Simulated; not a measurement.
# Sn4S4, PBE0: a self-consistent calculation at fixed positions

Program: an electronic-structure code (development build), plane waves with its own PAW datasets. The cell is strained, with displaced atoms. It was generated, and needn't be a real material.

## Input

Lengths are in Å, energies in eV and positions fractional. Keys for the starting density, mixing and convergence are left out.

```yaml
crystal:
  lattice:
    - [3.986122, 0.135141, 0.060829]
    - [0.147025, 4.430201, -0.025901]
    - [0.170872, -0.066875, 11.285133]
  atoms:
    - { symbol: Sn, position: [0.286416, 0.094481, 0.088328] }
    - { symbol: Sn, position: [0.289679, 0.380236, 0.620072] }
    - { symbol: Sn, position: [0.712186, 0.870301, 0.898019] }
    - { symbol: Sn, position: [0.678793, 0.640994, 0.36769] }
    - { symbol: S, position: [0.722179, 0.521352, 0.139035] }
    - { symbol: S, position: [0.705598, 0.925068, 0.648725] }
    - { symbol: S, position: [0.305528, 0.496181, 0.867613] }
    - { symbol: S, position: [0.185709, 0.034981, 0.333956] }
kpoints:
  mp_grid: { grid: [4, 3, 1], shift: [0, 0, 0] }
magnetization:
  spin_polarized: false
scf:
  occupations: { method: cold, width: 0.0317 }
hamiltonian:
  pseudopotentials: { kind: paw }
  xc: pbe0
basis:
  ecutwfc: 420
```

## Result

The hybrid ran on the mesh above. Its free energy and density were then corrected to a 5×4×2 mesh, by adding the change that a PBE run showed between the two meshes.

- Free energy: -27723.7109 eV per cell, -3465.4639 eV per atom (its zero depends on the PAW datasets)
- Valence electrons: 80
- k-points at the start of the run: 7
- Spin: not polarised

Electrons near each atom are the smooth valence density's integral over a sphere (radii in Å: Sn 1.40, S 1.32). The spheres may overlap, only waves up to 11 Å⁻¹ are summed, and the values aren't ionic charges.

| Atom | Electrons |
|---|---|
| Sn 1 | 12.03 |
| Sn 2 | 11.97 |
| Sn 3 | 12.15 |
| Sn 4 | 12.04 |
| S 5 | 5.28 |
| S 6 | 5.26 |
| S 7 | 5.35 |
| S 8 | 5.26 |

Long-wave Fourier components of the smooth valence density, as its integral over the cell times exp(-iG·r), in electrons:

| h k l | d, Å | Re | Im |
|---|---|---|---|
| 0 0 1 | 11.280 | 4.54 | -0.28 |
| 0 0 2 | 5.640 | 3.13 | 0.35 |
| 0 1 0 | 4.422 | 1.13 | 4.18 |
| 0 1 -1 | 4.136 | 11.8 | 1.42 |
| 0 1 1 | 4.099 | 14.6 | -0.45 |
| 1 0 0 | 3.978 | -12.7 | -0.34 |
| 1 0 1 | 3.789 | 1.28 | -1.17 |
| 0 0 3 | 3.760 | 10.6 | 2.58 |
| 1 0 -1 | 3.716 | -2.30 | 1.28 |
| 0 1 -2 | 3.503 | 25.1 | -1.60 |
| 0 1 2 | 3.458 | -17.6 | -1.52 |
| 1 0 2 | 3.299 | -22.3 | -2.82 |
| 1 0 -2 | 3.204 | 19.3 | -1.72 |
| 1 1 0 | 3.062 | -20.8 | -2.59 |

This state isn't known to be the ground state.
